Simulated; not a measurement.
# Yb2V10, r2SCAN +U: a self-consistent calculation at fixed positions

Program: an electronic-structure code (development build), plane waves with its own PAW datasets. The cell is a known structure type with other elements put in, at an estimated volume. It was generated, and needn't be a real material.

## Input

Lengths are in Å, energies in eV and positions fractional. Keys for the starting density, mixing and convergence are left out.

```yaml
crystal:
  lattice:
    - [5.1076173, 0.0, 0.0]
    - [-2.55380865, 4.42332933, 0.0]
    - [0.0, 0.0, 8.42169003]
  atoms:
    - { symbol: Yb, position: [0.0, 0.0, 0.0], spin: 1.0 }
    - { symbol: Yb, position: [0.0, 0.0, 0.5], spin: 1.0 }
    - { symbol: V, position: [0.5, 0.0, 0.25], spin: 2.0 }
    - { symbol: V, position: [0.5, 0.0, 0.75], spin: 2.0 }
    - { symbol: V, position: [0.5, 0.5, 0.25], spin: 2.0 }
    - { symbol: V, position: [0.5, 0.5, 0.75], spin: 2.0 }
    - { symbol: V, position: [0.0, 0.5, 0.25], spin: 2.0 }
    - { symbol: V, position: [0.0, 0.5, 0.75], spin: 2.0 }
    - { symbol: V, position: [0.3333, 0.6667, 0.0], spin: 2.0 }
    - { symbol: V, position: [0.3333, 0.6667, 0.5], spin: 2.0 }
    - { symbol: V, position: [0.6666, 0.3333, 0.0], spin: 2.0 }
    - { symbol: V, position: [0.6666, 0.3333, 0.5], spin: 2.0 }
kpoints:
  mp_grid: { grid: [4, 4, 2], shift: [0.0, 0.0, 0.0] }
magnetization:
  spin_polarized: true
scf:
  occupations: { method: fermi_dirac }
hamiltonian:
  pseudopotentials: { kind: paw }
  xc: r2scan
  hubbard:
    projectors: atomic
    sites:
      - { species: V, l: d, u_eff: 6.95 }
      - { species: Yb, l: f, u_eff: 5.72 }
basis:
  ecutwfc: 500
```

## Result

- Free energy: -56729.2077 eV per cell, -4727.4340 eV per atom (its zero depends on the PAW datasets)
- Energy extrapolated to zero smearing: -56729.1546 eV per cell
- Valence electrons: 178
- k-points at the start of the run: 20 (the crystal's symmetry wasn't imposed)
- Spin: collinear
- Total spin moment of the cell: about 0.1 μB

Electrons near each atom are the smooth valence density's integral over a sphere (radii in Å: Yb 1.40, V 1.40). The spheres may overlap, only waves up to 11 Å⁻¹ are summed, and the values aren't ionic charges. The spin moments are the program's own, from other spheres that don't overlap.

| Atom | Electrons | Spin moment, μB |
|---|---|---|
| Yb 1 | 22.32 | 0.02 |
| Yb 2 | 22.32 | 0.03 |
| V 3 | 12.71 | -3.17 |
| V 4 | 12.53 | 2.91 |
| V 5 | 12.51 | 2.99 |
| V 6 | 12.52 | -2.98 |
| V 7 | 12.51 | 2.98 |
| V 8 | 12.71 | -3.23 |
| V 9 | 12.49 | -3.02 |
| V 10 | 12.67 | 3.23 |
| V 11 | 12.67 | 3.22 |
| V 12 | 12.47 | -2.95 |

Long-wave Fourier components of the smooth valence density, as its integral over the cell times exp(-iG·r), in electrons:

| h k l | d, Å | Re | Im |
|---|---|---|---|
| 0 1 0 | 4.423 | -2.21 | 0.00 |
| 1 0 0 | 4.423 | -2.35 | -0.04 |
| 1 -1 0 | 4.423 | -2.59 | 0.02 |
| 0 0 2 | 4.211 | 18.5 | 0.00 |
| 0 1 1 | 3.916 | -0.01 | -0.39 |
| 0 1 -1 | 3.916 | 0.00 | 0.07 |
| 1 0 1 | 3.916 | -0.03 | 0.38 |
| 1 0 -1 | 3.916 | 0.01 | -0.02 |
| 1 -1 1 | 3.916 | 0.00 | -0.19 |
| 1 -1 -1 | 3.916 | -0.03 | -0.14 |
| 0 1 2 | 3.050 | 33.3 | 0.01 |
| 0 1 -2 | 3.050 | 33.4 | -0.06 |
| 1 0 2 | 3.050 | 33.1 | -0.04 |
| 1 0 -2 | 3.050 | 33.6 | -0.05 |

This state isn't known to be the ground state.
